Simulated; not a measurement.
# Al3, a composed functional: a self-consistent calculation at fixed positions

Program: an electronic-structure code (development build), plane waves with its own PAW datasets. The cell is a crystal's, with a point defect. It was generated, and needn't be a real material.

## Input

Lengths are in Å, energies in eV and positions fractional. Keys for the starting density, mixing and convergence are left out.

```yaml
crystal:
  lattice:
    - [4.120664, -0.10059, 0.07417]
    - [-0.10059, 4.28027, -0.038226]
    - [0.07417, -0.038226, 4.322284]
  atoms:
    - { symbol: Al, position: [0.958868, 0.546999, 0.44698] }
    - { symbol: Al, position: [0.55304, 0.943118, 0.484466] }
    - { symbol: Al, position: [0.48578, 0.472072, 0.91309] }
kpoints:
  mp_grid: { grid: [5, 4, 4], shift: [0.0, 0.5, 0.5] }
magnetization:
  spin_polarized: false
scf:
  occupations: { method: fermi_dirac }
  lower_state_search: "off"
hamiltonian:
  pseudopotentials: { kind: paw }
  xc: { exchange: rpw86, correlation: none }
basis:
  ecutwfc: 420
```

## Result

- Free energy: -1603.2216 eV per cell, -534.4072 eV per atom (its zero depends on the PAW datasets)
- Energy extrapolated to zero smearing: -1603.2056 eV per cell
- Valence electrons: 9
- k-points at the start of the run: 40
- Spin: not polarised

Electrons near each atom are the smooth valence density's integral over a sphere (radii in Å: Al 1.40). The spheres may overlap, only waves up to 11 Å⁻¹ are summed, and the values aren't ionic charges.

| Atom | Electrons |
|---|---|
| Al 1 | 1.95 |
| Al 2 | 1.96 |
| Al 3 | 1.85 |

Long-wave Fourier components of the smooth valence density, as its integral over the cell times exp(-iG·r), in electrons:

| h k l | d, Å | Re | Im |
|---|---|---|---|
| 0 0 1 | 4.320 | -1.51 | 0.15 |
| 0 1 0 | 4.276 | -1.34 | 0.67 |
| 1 0 0 | 4.115 | -1.25 | 0.69 |
| 0 1 -1 | 3.064 | -0.52 | -0.30 |
| 1 -1 0 | 3.038 | -0.23 | 0.00 |
| 1 0 1 | 3.032 | -0.28 | -0.79 |
| 0 1 1 | 3.014 | -0.25 | -0.56 |
| 1 0 -1 | 2.930 | -0.36 | 0.00 |
| 1 1 0 | 2.897 | -0.37 | 0.09 |
| 1 -1 1 | 2.530 | 0.33 | 0.08 |
| 1 -1 -1 | 2.443 | 0.18 | -0.06 |
| 1 1 1 | 2.421 | 0.26 | 0.07 |
| 1 1 -1 | 2.392 | 0.19 | -0.06 |
| 0 0 2 | 2.160 | -0.12 | -0.15 |

This state isn't known to be the ground state.
